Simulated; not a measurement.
# CaSnB2O6, r2SCAN0: a self-consistent calculation at fixed positions

Program: an electronic-structure code (development build), plane waves with its own PAW datasets. The cell matches entry 9009324 of the Crystallography Open Database, at 0.993 times its volume per atom.

## Input

Lengths are in Å, energies in eV and positions fractional. Keys for the starting density, mixing and convergence are left out.

```yaml
crystal:
  lattice:
    - [2.423575, 4.197754, 0.0]
    - [-2.423575, 4.197754, 0.0]
    - [-2.423575, 1.399248, 5.348029]
  atoms:
    - { symbol: Ca, position: [0.0, 0.0, 0.0] }
    - { symbol: Sn, position: [0.5, 0.0, 0.5] }
    - { symbol: B, position: [0.2395, 0.521, 0.7185] }
    - { symbol: B, position: [0.7605, 0.479, 0.2815] }
    - { symbol: O, position: [0.508, 0.219, 0.7251] }
    - { symbol: O, position: [0.273, 0.7829, 0.7251] }
    - { symbol: O, position: [0.9441, 0.5479, 0.7251] }
    - { symbol: O, position: [0.492, 0.781, 0.2749] }
    - { symbol: O, position: [0.727, 0.2171, 0.2749] }
    - { symbol: O, position: [0.0559, 0.4521, 0.2749] }
kpoints:
  mp_grid: { grid: [3, 3, 2], shift: [0, 0, 0] }
magnetization:
  spin_polarized: false
scf:
  occupations: { method: fermi_dirac, width: 0.0314 }
hamiltonian:
  pseudopotentials: { kind: paw }
  xc: r2scan0
basis:
  ecutwfc: 500
```

## Result

The hybrid ran on the mesh above. Its free energy and density were then corrected to a 5×5×4 mesh, by adding the change that an r2SCAN run showed between the two meshes.

- Free energy: -11593.1016 eV per cell, -1159.3102 eV per atom (its zero depends on the PAW datasets)
- Valence electrons: 66
- k-points at the start of the run: 10
- Spin: not polarised

Electrons near each atom are the smooth valence density's integral over a sphere (radii in Å: Ca 1.40, Sn 1.40, B 1.15, O 0.95). The spheres may overlap, only waves up to 11 Å⁻¹ are summed, and the values aren't ionic charges.

| Atom | Electrons |
|---|---|
| Ca 1 | 8.48 |
| Sn 2 | 12.70 |
| B 3 | 5.35 |
| B 4 | 5.35 |
| O 5 | 5.97 |
| O 6 | 5.97 |
| O 7 | 5.97 |
| O 8 | 5.97 |
| O 9 | 5.97 |
| O 10 | 5.97 |

Long-wave Fourier components of the smooth valence density, as its integral over the cell times exp(-iG·r), in electrons:

| h k l | d, Å | Re | Im |
|---|---|---|---|
| 0 0 1 | 5.348 | -9.35 | 0.00 |
| 0 1 1 | 4.061 | -4.80 | 0.00 |
| 1 1 0 | 4.061 | -4.80 | 0.00 |
| 1 0 0 | 4.061 | -4.80 | 0.00 |
| 1 0 -1 | 3.719 | 7.24 | 0.00 |
| 1 1 1 | 3.719 | 7.24 | 0.00 |
| 0 1 0 | 3.719 | 7.24 | 0.00 |
| 0 1 2 | 2.900 | 20.8 | 0.00 |
| 1 1 -1 | 2.900 | 20.8 | 0.00 |
| 1 0 1 | 2.900 | 20.8 | 0.00 |
| 0 0 2 | 2.674 | -13.5 | 0.00 |
| 1 0 -2 | 2.549 | 1.48 | 0.00 |
| 1 1 2 | 2.549 | 1.48 | 0.00 |
| 0 1 -1 | 2.549 | 1.48 | 0.00 |

This state isn't known to be the ground state.
